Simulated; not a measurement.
# Zn4Ba4F8, r2SCAN: a self-consistent calculation at fixed positions

Program: an electronic-structure code (development build), plane waves with its own PAW datasets. The cell is a known structure type with other elements put in, at an estimated volume. It was generated, and needn't be a real material.

## Input

Lengths are in Å, energies in eV and positions fractional. Keys for the starting density, mixing and convergence are left out.

```yaml
crystal:
  lattice:
    - [3.780776, 0.0, 0.0]
    - [0.0, 12.909989, 0.0]
    - [0.0, 0.0, 6.584693]
  atoms:
    - { symbol: Zn, position: [0.5, 0.14228, 0.96341] }
    - { symbol: Zn, position: [0.5, 0.85772, 0.46341] }
    - { symbol: Zn, position: [0.5, 0.3504, 0.63213] }
    - { symbol: Zn, position: [0.5, 0.6496, 0.13213] }
    - { symbol: Ba, position: [0.0, 0.10168, 0.4692] }
    - { symbol: Ba, position: [0.0, 0.89832, 0.9692] }
    - { symbol: Ba, position: [0.0, 0.39172, 0.1472] }
    - { symbol: Ba, position: [0.0, 0.60828, 0.6472] }
    - { symbol: F, position: [0.5, 0.47032, 0.8572] }
    - { symbol: F, position: [0.5, 0.52968, 0.3572] }
    - { symbol: F, position: [0.0, 0.2247, 0.8509] }
    - { symbol: F, position: [0.0, 0.7753, 0.3509] }
    - { symbol: F, position: [0.5, 0.26083, 0.3586] }
    - { symbol: F, position: [0.5, 0.73917, 0.8586] }
    - { symbol: F, position: [0.5, 0.01657, 0.1926] }
    - { symbol: F, position: [0.5, 0.98343, 0.6926] }
kpoints:
  mp_grid: { grid: [5, 2, 3], shift: [0.5, 0.5, 0.5] }
magnetization:
  spin_polarized: false
scf:
  occupations: { method: fermi_dirac }
  lower_state_search: "off"
hamiltonian:
  pseudopotentials: { kind: paw }
  xc: r2scan
basis:
  ecutwfc: 500
```

## Result

- Free energy: -43651.8584 eV per cell, -2728.2412 eV per atom (its zero depends on the PAW datasets)
- Energy extrapolated to zero smearing: -43651.8216 eV per cell
- Valence electrons: 144
- k-points at the start of the run: 6
- Spin: not polarised

Electrons near each atom are the smooth valence density's integral over a sphere (radii in Å: Zn 1.40, Ba 1.40, F 0.96). The spheres may overlap, only waves up to 11 Å⁻¹ are summed, and the values aren't ionic charges.

| Atom | Electrons |
|---|---|
| Zn 1 | 11.04 |
| Zn 2 | 11.04 |
| Zn 3 | 11.04 |
| Zn 4 | 11.04 |
| Ba 5 | 7.31 |
| Ba 6 | 7.31 |
| Ba 7 | 7.30 |
| Ba 8 | 7.30 |
| F 9 | 6.71 |
| F 10 | 6.71 |
| F 11 | 6.68 |
| F 12 | 6.68 |
| F 13 | 6.71 |
| F 14 | 6.71 |
| F 15 | 6.71 |
| F 16 | 6.71 |

Long-wave Fourier components of the smooth valence density, as its integral over the cell times exp(-iG·r), in electrons:

| h k l | d, Å | Re | Im |
|---|---|---|---|
| 0 1 0 | 12.910 | 2.70 | 0.00 |
| 0 2 0 | 6.455 | -4.41 | 0.00 |
| 0 1 1 | 5.866 | 8.98 | -3.11 |
| 0 1 -1 | 5.866 | -8.98 | -3.11 |
| 0 2 1 | 4.609 | -4.32 | -16.1 |
| 0 2 -1 | 4.609 | 4.32 | -16.1 |
| 0 3 0 | 4.303 | 0.38 | 0.00 |
| 1 0 0 | 3.781 | -42.6 | 0.00 |
| 1 1 0 | 3.628 | 2.00 | 0.00 |
| 1 -1 0 | 3.628 | 2.00 | 0.00 |
| 0 3 1 | 3.602 | 0.23 | -6.80 |
| 0 3 -1 | 3.602 | -0.23 | -6.80 |
| 0 0 2 | 3.292 | 2.58 | 11.5 |
| 1 2 0 | 3.262 | -8.53 | 0.00 |

This state isn't known to be the ground state.
